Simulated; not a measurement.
# Ni2Sb2Mn2, r2SCAN: a self-consistent calculation at fixed positions

Program: an electronic-structure code (development build), plane waves with its own PAW datasets. The cell is strained, with displaced atoms. It was generated, and needn't be a real material.

## Input

Lengths are in Å, energies in eV and positions fractional. Keys for the starting density, mixing and convergence are left out.

```yaml
crystal:
  lattice:
    - [-5.779933, 2.856215, 2.960277]
    - [2.898374, 0.080592, 2.8965]
    - [2.949433, 2.945614, 0.029533]
  atoms:
    - { symbol: Ni, position: [0.27274, 0.857706, 0.706529] }
    - { symbol: Ni, position: [0.778112, 0.298555, 0.244837] }
    - { symbol: Sb, position: [0.977541, 0.934708, 0.046945] }
    - { symbol: Sb, position: [0.517445, 0.496604, 0.479728] }
    - { symbol: Mn, position: [0.150559, 0.372715, 0.34159] }
    - { symbol: Mn, position: [0.608852, 0.81821, 0.95017] }
kpoints:
  mp_grid: { grid: [3, 5, 5], shift: [0.0, 0.0, 0.5] }
magnetization:
  spin_polarized: false
scf:
  occupations: { method: fermi_dirac }
  lower_state_search: "off"
hamiltonian:
  pseudopotentials: { kind: paw }
  xc: r2scan
basis:
  ecutwfc: 500
```

## Result

- Free energy: -32491.6078 eV per cell, -5415.2680 eV per atom (its zero depends on the PAW datasets)
- Energy extrapolated to zero smearing: -32491.4488 eV per cell
- Valence electrons: 96
- k-points at the start of the run: 38
- Spin: not polarised

Electrons near each atom are the smooth valence density's integral over a sphere (radii in Å: Ni 1.38, Sb 1.40, Mn 1.40). The spheres may overlap, only waves up to 11 Å⁻¹ are summed, and the values aren't ionic charges.

| Atom | Electrons |
|---|---|
| Ni 1 | 17.87 |
| Ni 2 | 17.76 |
| Sb 3 | 13.38 |
| Sb 4 | 13.68 |
| Mn 5 | 15.04 |
| Mn 6 | 15.38 |

Long-wave Fourier components of the smooth valence density, as its integral over the cell times exp(-iG·r), in electrons:

| h k l | d, Å | Re | Im |
|---|---|---|---|
| 1 0 0 | 6.714 | -2.14 | 0.75 |
| 1 -1 -1 | 3.535 | -6.41 | 7.63 |
| 0 0 1 | 3.505 | 0.94 | -10.8 |
| 0 1 0 | 3.462 | 0.68 | 3.38 |
| 0 1 1 | 3.410 | -8.88 | 34.2 |
| 1 0 -1 | 3.364 | -11.0 | 30.3 |
| 2 0 0 | 3.357 | -9.68 | -11.9 |
| 1 -1 0 | 3.286 | -2.92 | 8.65 |
| 2 -1 -1 | 2.906 | 24.8 | 0.92 |
| 1 1 0 | 2.904 | 17.6 | -15.4 |
| 1 0 1 | 2.901 | 23.9 | 1.92 |
| 1 1 1 | 2.708 | 0.14 | 1.63 |
| 2 0 -1 | 2.675 | 9.50 | -1.10 |
| 2 -1 0 | 2.615 | -4.50 | -1.57 |

This state isn't known to be the ground state.
